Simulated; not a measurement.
# Fe2Ti2O6, PBE: a self-consistent calculation at fixed positions

Program: an electronic-structure code (development build), plane waves with its own PAW datasets. The cell matches entry 9000912 of the Crystallography Open Database, at 0.962 times its volume per atom.

## Input

Lengths are in Å, energies in eV and positions fractional. Keys for the starting density, mixing and convergence are left out.

```yaml
crystal:
  lattice:
    - [2.51116581, 1.44981757, 4.63409922]
    - [-2.51116581, 1.44981757, 4.63409922]
    - [0.0, -2.89964501, 4.63409922]
  atoms:
    - { symbol: Fe, position: [0.3554, 0.3554, 0.3554] }
    - { symbol: Fe, position: [0.6446, 0.6446, 0.6446] }
    - { symbol: Ti, position: [0.14638, 0.14638, 0.14638] }
    - { symbol: Ti, position: [0.85362, 0.85362, 0.85362] }
    - { symbol: O, position: [0.56221, 0.95123, 0.22162] }
    - { symbol: O, position: [0.22162, 0.56221, 0.95123] }
    - { symbol: O, position: [0.95123, 0.22162, 0.56221] }
    - { symbol: O, position: [0.43779, 0.04877, 0.77838] }
    - { symbol: O, position: [0.77838, 0.43779, 0.04877] }
    - { symbol: O, position: [0.04877, 0.77838, 0.43779] }
kpoints:
  mp_grid: { grid: [4, 4, 4], shift: [0.0, 0.0, 0.0] }
magnetization:
  spin_polarized: true
scf:
  occupations: { method: fermi_dirac }
hamiltonian:
  pseudopotentials: { kind: paw }
  xc: pbe
basis:
  ecutwfc: 420
```

## Result

- Free energy: -17371.9586 eV per cell, -1737.1959 eV per atom (its zero depends on the PAW datasets)
- Energy extrapolated to zero smearing: -17371.8848 eV per cell
- Valence electrons: 92
- k-points at the start of the run: 14
- Spin: collinear
- Total spin moment of the cell: about 8.0 μB

Electrons near each atom are the smooth valence density's integral over a sphere (radii in Å: Fe 1.40, Ti 1.40, O 0.95). The spheres may overlap, only waves up to 11 Å⁻¹ are summed, and the values aren't ionic charges. The spin moments are the program's own, from other spheres that don't overlap.

| Atom | Electrons | Spin moment, μB |
|---|---|---|
| Fe 1 | 15.56 | 3.34 |
| Fe 2 | 15.56 | 3.34 |
| Ti 3 | 12.31 | 0.04 |
| Ti 4 | 12.31 | 0.04 |
| O 5 | 5.78 | 0.09 |
| O 6 | 5.78 | 0.09 |
| O 7 | 5.78 | 0.09 |
| O 8 | 5.78 | 0.09 |
| O 9 | 5.78 | 0.09 |
| O 10 | 5.78 | 0.09 |

Long-wave Fourier components of the smooth valence density, as its integral over the cell times exp(-iG·r), in electrons:

| h k l | d, Å | Re | Im |
|---|---|---|---|
| 1 1 1 | 4.634 | 4.40 | 0.00 |
| 1 0 0 | 4.151 | -3.16 | 0.00 |
| 0 0 1 | 4.151 | -3.16 | 0.00 |
| 0 1 0 | 4.151 | -3.16 | 0.00 |
| 1 0 1 | 3.687 | -13.6 | 0.00 |
| 0 1 1 | 3.687 | -13.6 | 0.00 |
| 1 1 0 | 3.687 | -13.6 | 0.00 |
| 2 1 1 | 2.715 | -27.9 | 0.00 |
| 1 1 2 | 2.715 | -27.9 | 0.00 |
| 1 2 1 | 2.715 | -27.9 | 0.00 |
| 0 1 -1 | 2.511 | 21.4 | 0.00 |
| 1 0 -1 | 2.511 | 21.4 | 0.00 |
| 1 -1 0 | 2.511 | 21.4 | 0.00 |
| 2 1 2 | 2.343 | 0.84 | 0.00 |

This state isn't known to be the ground state.
